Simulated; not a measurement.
# Na6Al2P4, r2SCAN: a self-consistent calculation at fixed positions

Program: an electronic-structure code (development build), plane waves with its own PAW datasets. The cell matches entry 8103898 of the Crystallography Open Database, at 1.046 times its volume per atom.

## Input

Lengths are in Å, energies in eV and positions fractional. Keys for the starting density, mixing and convergence are left out.

```yaml
crystal:
  lattice:
    - [0.0, 0.0, 6.167755]
    - [6.874149, 0.0, 0.0]
    - [3.437074, 6.69552, -3.083877]
  atoms:
    - { symbol: Na, position: [0.25, 0.5, 0.0] }
    - { symbol: Na, position: [0.75, 0.5, 0.0] }
    - { symbol: Al, position: [0.25, 0.0, 0.0] }
    - { symbol: Al, position: [0.75, 0.0, 0.0] }
    - { symbol: P, position: [0.10055, 0.09575, 0.2011] }
    - { symbol: P, position: [0.89945, 0.90425, 0.7989] }
    - { symbol: P, position: [0.39945, 0.29685, 0.7989] }
    - { symbol: P, position: [0.60055, 0.70315, 0.2011] }
    - { symbol: Na, position: [0.30794, 0.00409, 0.61588] }
    - { symbol: Na, position: [0.69206, 0.99591, 0.38412] }
    - { symbol: Na, position: [0.19206, 0.61997, 0.38412] }
    - { symbol: Na, position: [0.80794, 0.38003, 0.61588] }
kpoints:
  mp_grid: { grid: [3, 3, 3], shift: [0.0, 0.0, 0.5] }
magnetization:
  spin_polarized: false
scf:
  occupations: { method: fermi_dirac, width: 0.035 }
  lower_state_search: "off"
hamiltonian:
  pseudopotentials: { kind: paw }
  xc: r2scan
basis:
  ecutwfc: 500
```

## Result

- Free energy: -13056.9173 eV per cell, -1088.0764 eV per atom (its zero depends on the PAW datasets)
- Energy extrapolated to zero smearing: -13056.9173 eV per cell
- Valence electrons: 80
- k-points at the start of the run: 8
- Spin: not polarised

Electrons near each atom are the smooth valence density's integral over a sphere (radii in Å: Na 1.40, Al 1.40, P 1.39). The spheres may overlap, only waves up to 11 Å⁻¹ are summed, and the values aren't ionic charges.

| Atom | Electrons |
|---|---|
| Na 1 | 8.31 |
| Na 2 | 8.31 |
| Al 3 | 2.16 |
| Al 4 | 2.16 |
| P 5 | 4.53 |
| P 6 | 4.53 |
| P 7 | 4.53 |
| P 8 | 4.53 |
| Na 9 | 8.23 |
| Na 10 | 8.23 |
| Na 11 | 8.23 |
| Na 12 | 8.23 |

Long-wave Fourier components of the smooth valence density, as the integral over the cell of the density times exp(-iG·r), in electrons:

| h k l | d, Å | Re | Im |
|---|---|---|---|
| 0 0 1 | 6.696 | 1.39 | 0.00 |
| 0 1 0 | 6.115 | -3.44 | 0.00 |
| 0 1 1 | 6.115 | -3.44 | 0.00 |
| 1 -1 -2 | 3.786 | 7.51 | 0.00 |
| 1 1 -1 | 3.786 | -7.51 | 0.00 |
| 1 1 1 | 3.786 | 7.51 | 0.00 |
| 1 -1 0 | 3.786 | -7.51 | 0.00 |
| 0 1 2 | 3.744 | -23.7 | 0.00 |
| 0 1 -1 | 3.744 | -23.7 | 0.00 |
| 0 2 1 | 3.437 | -11.8 | 0.00 |
| 0 0 2 | 3.348 | 11.0 | 0.00 |
| 2 0 -1 | 3.084 | 20.3 | 0.00 |
| 0 2 0 | 3.058 | 26.7 | 0.00 |
| 0 2 2 | 3.058 | 26.7 | 0.00 |

This state isn't known to be the ground state.
